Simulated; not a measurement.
# Ru10B4, a composed functional: a self-consistent calculation at fixed positions

Program: an electronic-structure code (development build), plane waves with its own PAW datasets. The cell is a known structure type with other elements put in, at an estimated volume. It was generated, and needn't be a real material.

## Input

Lengths are in Å, energies in eV and positions fractional. Keys for the starting density, mixing and convergence are left out.

```yaml
crystal:
  lattice:
    - [0.0, 4.883927, 0.0]
    - [6.301301, -2.441963, 0.0]
    - [0.660104, 0.0, -5.352961]
  atoms:
    - { symbol: Ru, position: [0.5727, 0.0, 0.75] }
    - { symbol: Ru, position: [0.4273, 0.0, 0.25] }
    - { symbol: Ru, position: [0.7853, 0.4254, 0.6862] }
    - { symbol: Ru, position: [0.3599, 0.5746, 0.8138] }
    - { symbol: Ru, position: [0.2147, 0.5746, 0.3138] }
    - { symbol: Ru, position: [0.6401, 0.4254, 0.1862] }
    - { symbol: B, position: [0.417, 0.212, 0.923] }
    - { symbol: B, position: [0.205, 0.788, 0.577] }
    - { symbol: B, position: [0.583, 0.788, 0.077] }
    - { symbol: B, position: [0.795, 0.212, 0.423] }
    - { symbol: Ru, position: [0.191, 0.1916, 0.5787] }
    - { symbol: Ru, position: [0.9994, 0.8084, 0.9213] }
    - { symbol: Ru, position: [0.809, 0.8084, 0.4213] }
    - { symbol: Ru, position: [0.0006, 0.1916, 0.0787] }
kpoints:
  mp_grid: { grid: [4, 3, 4], shift: [0.5, 0.5, 0.0] }
magnetization:
  spin_polarized: false
scf:
  occupations: { method: methfessel_paxton, width: 0.26 }
  lower_state_search: "off"
hamiltonian:
  pseudopotentials: { kind: paw }
  xc: { exchange: { slater: 0.53, rpbe: 0.47 }, correlation: lyp }
basis:
  ecutwfc: 420
```

## Result

- Free energy: -58500.2006 eV per cell, -4178.5858 eV per atom (its zero depends on the PAW datasets)
- Energy extrapolated to zero smearing: -58500.1958 eV per cell
- Valence electrons: 172
- k-points at the start of the run: 24
- Spin: not polarised

Electrons near each atom are the smooth valence density's integral over a sphere (radii in Å: Ru 1.40, B 1.15). The spheres may overlap, only waves up to 11 Å⁻¹ are summed, and the values aren't ionic charges.

| Atom | Electrons |
|---|---|
| Ru 1 | 15.71 |
| Ru 2 | 15.71 |
| Ru 3 | 15.40 |
| Ru 4 | 15.40 |
| Ru 5 | 15.40 |
| Ru 6 | 15.40 |
| B 7 | 3.37 |
| B 8 | 3.37 |
| B 9 | 3.37 |
| B 10 | 3.37 |
| Ru 11 | 15.33 |
| Ru 12 | 15.33 |
| Ru 13 | 15.33 |
| Ru 14 | 15.33 |

Long-wave Fourier components of the smooth valence density, as its integral over the cell times exp(-iG·r), in electrons:

| h k l | d, Å | Re | Im |
|---|---|---|---|
| 0 1 0 | 6.254 | 0.48 | 0.00 |
| 1 0 0 | 4.549 | -1.31 | 0.00 |
| 1 -1 0 | 4.549 | -1.31 | 0.00 |
| 1 0 1 | 3.545 | -0.31 | 0.00 |
| 1 -1 -1 | 3.545 | 0.31 | 0.00 |
| 1 0 -1 | 3.393 | 3.33 | 0.00 |
| 1 -1 1 | 3.393 | -3.33 | 0.00 |
| 1 1 0 | 3.171 | -1.49 | 0.00 |
| 1 -2 0 | 3.171 | -1.50 | 0.00 |
| 0 2 0 | 3.127 | 8.60 | 0.00 |
| 1 1 1 | 2.847 | 16.9 | 0.00 |
| 1 -2 -1 | 2.847 | -16.9 | 0.00 |
| 0 0 2 | 2.676 | -19.6 | 0.00 |
| 1 1 -1 | 2.623 | 18.6 | 0.00 |

This state isn't known to be the ground state.
